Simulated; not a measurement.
# Zr2Ni, a composed functional: a self-consistent calculation at fixed positions

Program: an electronic-structure code (development build), plane waves with its own PAW datasets. The cell is a known structure type with other elements put in, at an estimated volume. It was generated, and needn't be a real material.

## Input

Lengths are in Å, energies in eV and positions fractional. Keys for the starting density, mixing and convergence are left out.

```yaml
crystal:
  lattice:
    - [0.0, 3.022989, 0.0]
    - [3.022989, 0.0, 0.0]
    - [1.511495, 1.511495, -5.309331]
  atoms:
    - { symbol: Zr, position: [0.34, 0.34, 0.32] }
    - { symbol: Zr, position: [0.66, 0.66, 0.68] }
    - { symbol: Ni, position: [0.0, 0.0, 0.0] }
kpoints:
  mp_grid: { grid: [4, 4, 2], shift: [0, 0, 0] }
magnetization:
  spin_polarized: false
scf:
  occupations: { method: fermi_dirac }
hamiltonian:
  pseudopotentials: { kind: paw }
  xc:
    exchange: hjs_pbesol
    correlation: pbesol
    exx: { coeff: 0.249, omega: 0.186 }
basis:
  ecutwfc: 420
```

## Result

The hybrid ran on the mesh above. Its free energy and density were then corrected to a 6×6×4 mesh, by adding the change that a PBEsol run showed between the two meshes.

- Free energy: -14105.2985 eV per cell, -4701.7662 eV per atom (its zero depends on the PAW datasets)
- Valence electrons: 42
- k-points at the start of the run: 14
- Spin: not polarised

Electrons near each atom are the smooth valence density's integral over a sphere (radii in Å: Zr 1.40, Ni 1.38). The spheres may overlap, only waves up to 11 Å⁻¹ are summed, and the values aren't ionic charges.

| Atom | Electrons |
|---|---|
| Zr 1 | 10.37 |
| Zr 2 | 10.37 |
| Ni 3 | 17.90 |

Long-wave Fourier components of the smooth valence density, as the integral over the cell of the density times exp(-iG·r), in electrons:

| h k l | d, Å | Re | Im |
|---|---|---|---|
| 0 0 1 | 5.309 | 8.36 | 0.00 |
| 0 1 0 | 2.908 | 7.41 | 0.00 |
| 0 1 1 | 2.908 | 7.40 | 0.00 |
| 1 0 0 | 2.908 | 7.41 | 0.00 |
| 1 0 1 | 2.908 | 7.40 | 0.00 |
| 0 0 2 | 2.655 | 6.50 | 0.00 |
| 0 1 2 | 2.299 | 19.7 | 0.00 |
| 0 1 -1 | 2.299 | 19.7 | 0.00 |
| 1 0 2 | 2.299 | 19.7 | 0.00 |
| 1 0 -1 | 2.299 | 19.7 | 0.00 |
| 1 1 1 | 2.138 | 18.1 | 0.00 |
| 1 -1 0 | 2.138 | 18.1 | 0.00 |
| 1 -1 1 | 1.983 | 7.85 | 0.00 |
| 1 -1 -1 | 1.983 | 7.85 | 0.00 |

This state isn't known to be the ground state. Spin polarisation was switched off, and a magnetic state may lie much lower.
